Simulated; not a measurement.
# Y2Cs2Cd2Se6, PBEsol with spin-orbit coupling: a self-consistent calculation at fixed positions

Program: an electronic-structure code (development build), plane waves with its own PAW datasets. The cell is a known structure type with other elements put in, at an estimated volume. It was generated, and needn't be a real material.

## Input

Lengths are in Å, energies in eV and positions fractional. Keys for the starting density, mixing and convergence are left out.

```yaml
crystal:
  lattice:
    - [4.319049, 0.0, 0.0]
    - [2.159524, -7.99131, 0.0]
    - [0.0, 0.0, -11.260781]
  atoms:
    - { symbol: "Y", position: [0.0, 0.0, 0.0] }
    - { symbol: "Y", position: [0.0, 0.0, 0.5] }
    - { symbol: Cs, position: [0.74231, 0.51538, 0.75] }
    - { symbol: Cs, position: [0.25769, 0.48462, 0.25] }
    - { symbol: Cd, position: [0.45829, 0.08342, 0.75] }
    - { symbol: Cd, position: [0.54171, 0.91658, 0.25] }
    - { symbol: Se, position: [0.37863, 0.24274, 0.95287] }
    - { symbol: Se, position: [0.62137, 0.75726, 0.45287] }
    - { symbol: Se, position: [0.62137, 0.75726, 0.04713] }
    - { symbol: Se, position: [0.37863, 0.24274, 0.54713] }
    - { symbol: Se, position: [0.0596, 0.8808, 0.75] }
    - { symbol: Se, position: [0.9404, 0.1192, 0.25] }
kpoints:
  mp_grid: { grid: [4, 3, 2], shift: [0.5, 0.5, 0.5] }
magnetization:
  noncollinear: true
  spin_orbit: true
scf:
  occupations: { method: fermi_dirac }
hamiltonian:
  pseudopotentials: { kind: paw_fr }
  xc: pbesol
basis:
  ecutwfc: 420
```

## Result

- Free energy: -67707.4469 eV per cell, -5642.2872 eV per atom (its zero depends on the PAW datasets)
- Energy extrapolated to zero smearing: -67707.4469 eV per cell
- Valence electrons: 176
- k-points at the start of the run: 6
- Spin: spinor wavefunctions, with every site's spin moment under 0.01 μB

Electrons near each atom are the smooth valence density's integral over a sphere (radii in Å: Y 1.40, Cs 1.40, Cd 1.40, Se 1.40). The spheres may overlap, only waves up to 11 Å⁻¹ are summed, and the values aren't ionic charges.

| Atom | Electrons |
|---|---|
| Y 1 | 8.70 |
| Y 2 | 8.70 |
| Cs 3 | 6.69 |
| Cs 4 | 6.69 |
| Cd 5 | 18.81 |
| Cd 6 | 18.81 |
| Se 7 | 15.02 |
| Se 8 | 15.02 |
| Se 9 | 15.02 |
| Se 10 | 15.02 |
| Se 11 | 15.05 |
| Se 12 | 15.05 |

Long-wave Fourier components of the smooth valence density, as its integral over the cell times exp(-iG·r), in electrons:

| h k l | d, Å | Re | Im |
|---|---|---|---|
| 0 1 0 | 7.991 | 61.4 | 0.00 |
| 0 1 1 | 6.517 | 14.0 | 0.00 |
| 0 1 -1 | 6.517 | -14.0 | 0.00 |
| 0 0 2 | 5.630 | -11.9 | 0.00 |
| 0 1 2 | 4.603 | -20.6 | 0.00 |
| 0 1 -2 | 4.603 | -20.6 | 0.00 |
| 1 0 0 | 4.170 | -30.7 | 0.00 |
| 1 1 0 | 4.170 | -30.7 | 0.00 |
| 0 2 0 | 3.996 | -10.6 | 0.00 |
| 1 0 1 | 3.910 | 18.4 | 0.00 |
| 1 0 -1 | 3.910 | -18.4 | 0.00 |
| 1 1 1 | 3.910 | -18.4 | 0.00 |
| 1 1 -1 | 3.910 | 18.4 | 0.00 |
| 0 2 1 | 3.766 | 4.64 | 0.00 |

This state isn't known to be the ground state.
